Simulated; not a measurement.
# Bi4O11Al4, PBE: a self-consistent calculation at fixed positions

Program: an electronic-structure code (development build), plane waves with its own PAW datasets. The cell is a crystal's, with a point defect. It was generated, and needn't be a real material.

## Input

Lengths are in Å, energies in eV and positions fractional. Keys for the starting density, mixing and convergence are left out.

```yaml
crystal:
  lattice:
    - [8.059375, 4.599412, 0.077926]
    - [-2.719797, 4.657156, 0.002394]
    - [0.048035, -3.074742, 4.404435]
  atoms:
    - { symbol: Bi, position: [0.984393, 0.983394, 0.985106] }
    - { symbol: Bi, position: [0.523518, 0.494708, 0.021456] }
    - { symbol: Bi, position: [0.246757, 0.751631, 0.469832] }
    - { symbol: Bi, position: [0.74041, 0.234649, 0.475661] }
    - { symbol: O, position: [0.239462, 0.644214, 0.853209] }
    - { symbol: O, position: [0.735711, 0.172461, 0.869286] }
    - { symbol: O, position: [0.471332, 0.984194, 0.908312] }
    - { symbol: O, position: [0.958814, 0.4664, 0.913087] }
    - { symbol: O, position: [0.201168, 0.179675, 0.894991] }
    - { symbol: O, position: [0.712298, 0.697495, 0.899866] }
    - { symbol: O, position: [0.231681, 0.147204, 0.343503] }
    - { symbol: O, position: [0.728962, 0.689528, 0.388815] }
    - { symbol: O, position: [0.97869, 0.973699, 0.398645] }
    - { symbol: O, position: [0.495863, 0.921598, 0.348522] }
    - { symbol: O, position: [0.019163, 0.447479, 0.410005] }
    - { symbol: Al, position: [0.099394, 0.32878, 0.680329] }
    - { symbol: Al, position: [0.60692, 0.850845, 0.69723] }
    - { symbol: Al, position: [0.354319, 0.072494, 0.157199] }
    - { symbol: Al, position: [0.865735, 0.544331, 0.167519] }
kpoints:
  mp_grid: { grid: [2, 4, 4], shift: [0.0, 0.5, 0.5] }
magnetization:
  spin_polarized: false
scf:
  occupations: { method: fermi_dirac }
  lower_state_search: "off"
hamiltonian:
  pseudopotentials: { kind: paw }
  xc: pbe
basis:
  ecutwfc: 420
```

## Result

- Free energy: -57983.6907 eV per cell, -3051.7732 eV per atom (its zero depends on the PAW datasets)
- Energy extrapolated to zero smearing: -57983.6853 eV per cell
- Valence electrons: 138
- k-points at the start of the run: 16
- Spin: not polarised

Electrons near each atom are the smooth valence density's integral over a sphere (radii in Å: Bi 1.40, O 0.95, Al 1.40). The spheres may overlap, only waves up to 11 Å⁻¹ are summed, and the values aren't ionic charges.

| Atom | Electrons |
|---|---|
| Bi 1 | 12.64 |
| Bi 2 | 12.85 |
| Bi 3 | 12.56 |
| Bi 4 | 12.61 |
| O 5 | 5.74 |
| O 6 | 5.83 |
| O 7 | 5.81 |
| O 8 | 5.84 |
| O 9 | 5.75 |
| O 10 | 5.75 |
| O 11 | 5.80 |
| O 12 | 5.78 |
| O 13 | 5.76 |
| O 14 | 5.76 |
| O 15 | 5.78 |
| Al 16 | 4.26 |
| Al 17 | 3.88 |
| Al 18 | 4.08 |
| Al 19 | 3.92 |

Long-wave Fourier components of the smooth valence density, as its integral over the cell times exp(-iG·r), in electrons:

| h k l | d, Å | Re | Im |
|---|---|---|---|
| 1 0 0 | 8.803 | 5.49 | 3.62 |
| 0 1 0 | 4.605 | 7.07 | 1.95 |
| 0 1 -1 | 4.601 | -5.74 | 1.15 |
| 1 0 -1 | 4.570 | -3.71 | 1.67 |
| 0 0 1 | 4.418 | 6.06 | -1.83 |
| 1 -1 0 | 4.405 | -4.36 | 1.92 |
| 2 0 0 | 4.402 | -5.01 | -7.49 |
| 1 1 -1 | 4.369 | 4.65 | -1.68 |
| 1 -1 1 | 3.838 | 21.3 | -8.81 |
| 1 1 0 | 3.819 | 12.9 | -10.9 |
| 2 0 -1 | 3.771 | 23.5 | 8.81 |
| 1 0 1 | 3.527 | -5.54 | 2.56 |
| 2 -1 0 | 3.498 | 4.88 | 4.42 |
| 2 1 -1 | 3.463 | -4.21 | 1.73 |

This state isn't known to be the ground state.
